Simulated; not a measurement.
# CeIr2Si2, a composed functional: a self-consistent calculation at fixed positions

Program: an electronic-structure code (development build), plane waves with its own PAW datasets. The cell is strained, with displaced atoms. It was generated, and needn't be a real material.

## Input

Lengths are in Å, energies in eV and positions fractional. Keys for the starting density, mixing and convergence are left out.

```yaml
crystal:
  lattice:
    - [-0.059427, 4.03243, 0.003466]
    - [4.036584, -0.059427, 0.00608]
    - [1.981016, 1.982191, -5.073255]
  atoms:
    - { symbol: Ce, position: [0.026495, 0.96279, 0.976836] }
    - { symbol: Ir, position: [0.734132, 0.234374, 0.505161] }
    - { symbol: Ir, position: [0.213645, 0.695295, 0.531402] }
    - { symbol: Si, position: [0.387788, 0.359951, 0.238653] }
    - { symbol: Si, position: [0.637471, 0.623391, 0.719546] }
kpoints:
  mp_grid: { grid: [5, 5, 4], shift: [0.5, 0.0, 0.5] }
magnetization:
  spin_polarized: false
scf:
  occupations: { method: fermi_dirac, width: 0.0829 }
  lower_state_search: standard
hamiltonian:
  pseudopotentials: { kind: paw }
  xc: { exchange: r2scan, correlation: pbe }
basis:
  ecutwfc: 500
```

## Result

- Free energy: -31765.0833 eV per cell, -6353.0167 eV per atom (its zero depends on the PAW datasets)
- Energy extrapolated to zero smearing: -31765.0455 eV per cell
- Valence electrons: 54
- k-points at the start of the run: 50
- Spin: not polarised

Electrons near each atom are the smooth valence density's integral over a sphere (radii in Å: Ce 1.40, Ir 1.40, Si 1.40). The spheres may overlap, only waves up to 11 Å⁻¹ are summed, and the values aren't ionic charges.

| Atom | Electrons |
|---|---|
| Ce 1 | 9.38 |
| Ir 2 | 16.45 |
| Ir 3 | 16.49 |
| Si 4 | 3.85 |
| Si 5 | 4.68 |

Long-wave Fourier components of the smooth valence density, as its integral over the cell times exp(-iG·r), in electrons:

| h k l | d, Å | Re | Im |
|---|---|---|---|
| 0 0 1 | 5.078 | -19.7 | 4.41 |
| 0 1 0 | 3.754 | 0.78 | 0.71 |
| 1 0 0 | 3.749 | 5.18 | -0.60 |
| 0 1 1 | 3.746 | 4.33 | 1.99 |
| 1 0 1 | 3.744 | 4.33 | -0.24 |
| 1 -1 0 | 2.895 | -13.5 | -0.83 |
| 1 1 1 | 2.811 | -12.4 | -4.00 |
| 0 1 -1 | 2.597 | 7.68 | 1.37 |
| 1 0 -1 | 2.595 | 1.75 | -1.97 |
| 1 0 2 | 2.590 | 2.61 | 0.71 |
| 0 1 2 | 2.590 | 4.58 | 2.00 |
| 0 0 2 | 2.539 | 17.5 | -3.18 |
| 1 -1 1 | 2.516 | 18.8 | -3.51 |
| 1 -1 -1 | 2.514 | 18.9 | -0.61 |

This state isn't known to be the ground state.
